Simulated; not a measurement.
# O3LaV, PBEsol with spin-orbit coupling: a self-consistent calculation at fixed positions

Program: an electronic-structure code (development build), plane waves with its own PAW datasets. The cell is strained, with displaced atoms. It was generated, and needn't be a real material.

## Input

Lengths are in Å, energies in eV and positions fractional. Keys for the starting density, mixing and convergence are left out.

```yaml
crystal:
  lattice:
    - [3.701261, -0.002101, -0.008356]
    - [-0.002101, 3.796132, 0.048939]
    - [-0.008356, 0.048939, 3.768728]
  atoms:
    - { symbol: O, position: [0.553481, 0.448301, 0.987253] }
    - { symbol: O, position: [0.960064, 0.479875, 0.563341] }
    - { symbol: O, position: [0.49833, 0.991381, 0.444874] }
    - { symbol: La, position: [0.031949, 0.946799, 0.976198] }
    - { symbol: V, position: [0.494293, 0.522341, 0.468862], spin: 2, spin_axis: [1.0, -0.00057, -0.00226] }
kpoints:
  mp_grid: { grid: [5, 5, 5], shift: [0.5, 0.0, 0.5] }
magnetization:
  noncollinear: true
  spin_orbit: true
scf:
  occupations: { method: fermi_dirac }
hamiltonian:
  pseudopotentials: { kind: paw_fr }
  xc: pbesol
basis:
  ecutwfc: 420
```

## Result

- Free energy: -10740.0866 eV per cell, -2148.0173 eV per atom (its zero depends on the PAW datasets)
- Energy extrapolated to zero smearing: -10740.0418 eV per cell
- Valence electrons: 42
- k-points at the start of the run: 125
- Spin: spinor wavefunctions
- Total spin moment of the cell: about (1.5, 0.0, 0.0) μB

Electrons near each atom are the smooth valence density's integral over a sphere (radii in Å: O 0.95, La 1.40, V 1.40). The spheres may overlap, only waves up to 11 Å⁻¹ are summed, and the values aren't ionic charges. The spin moments are the program's own, under a smooth weight round each atom that overlaps its neighbours', so an atom can show some of a neighbour's spin and they needn't add up to the total.

| Atom | Electrons | Spin moment (x, y, z), μB |
|---|---|---|
| O 1 | 5.78 | 0.20, 0.00, 0.00 |
| O 2 | 5.82 | 0.21, 0.00, 0.00 |
| O 3 | 5.81 | 0.18, 0.00, 0.00 |
| La 4 | 8.34 | 0.09, 0.00, 0.00 |
| V 5 | 14.23 | 1.10, 0.00, 0.00 |

Long-wave Fourier components of the smooth valence density, as its integral over the cell times exp(-iG·r), in electrons:

| h k l | d, Å | Re | Im |
|---|---|---|---|
| 0 1 0 | 3.795 | -8.94 | 1.25 |
| 0 0 1 | 3.768 | -8.15 | -0.38 |
| 1 0 0 | 3.701 | -8.94 | 1.38 |
| 0 1 1 | 2.709 | 7.01 | -2.43 |
| 1 -1 0 | 2.651 | 5.25 | -3.15 |
| 1 1 0 | 2.648 | 6.90 | -2.21 |
| 1 0 -1 | 2.646 | 7.32 | -4.49 |
| 0 1 -1 | 2.640 | 5.89 | 0.31 |
| 1 0 1 | 2.635 | 6.32 | 4.66 |
| 1 -1 -1 | 2.190 | 3.83 | -3.03 |
| 1 1 1 | 2.182 | 5.48 | 1.50 |
| 1 1 -1 | 2.152 | 4.86 | 2.96 |
| 1 -1 1 | 2.147 | 5.12 | -4.71 |
| 0 2 0 | 1.898 | 13.8 | 1.90 |

This state isn't known to be the ground state.
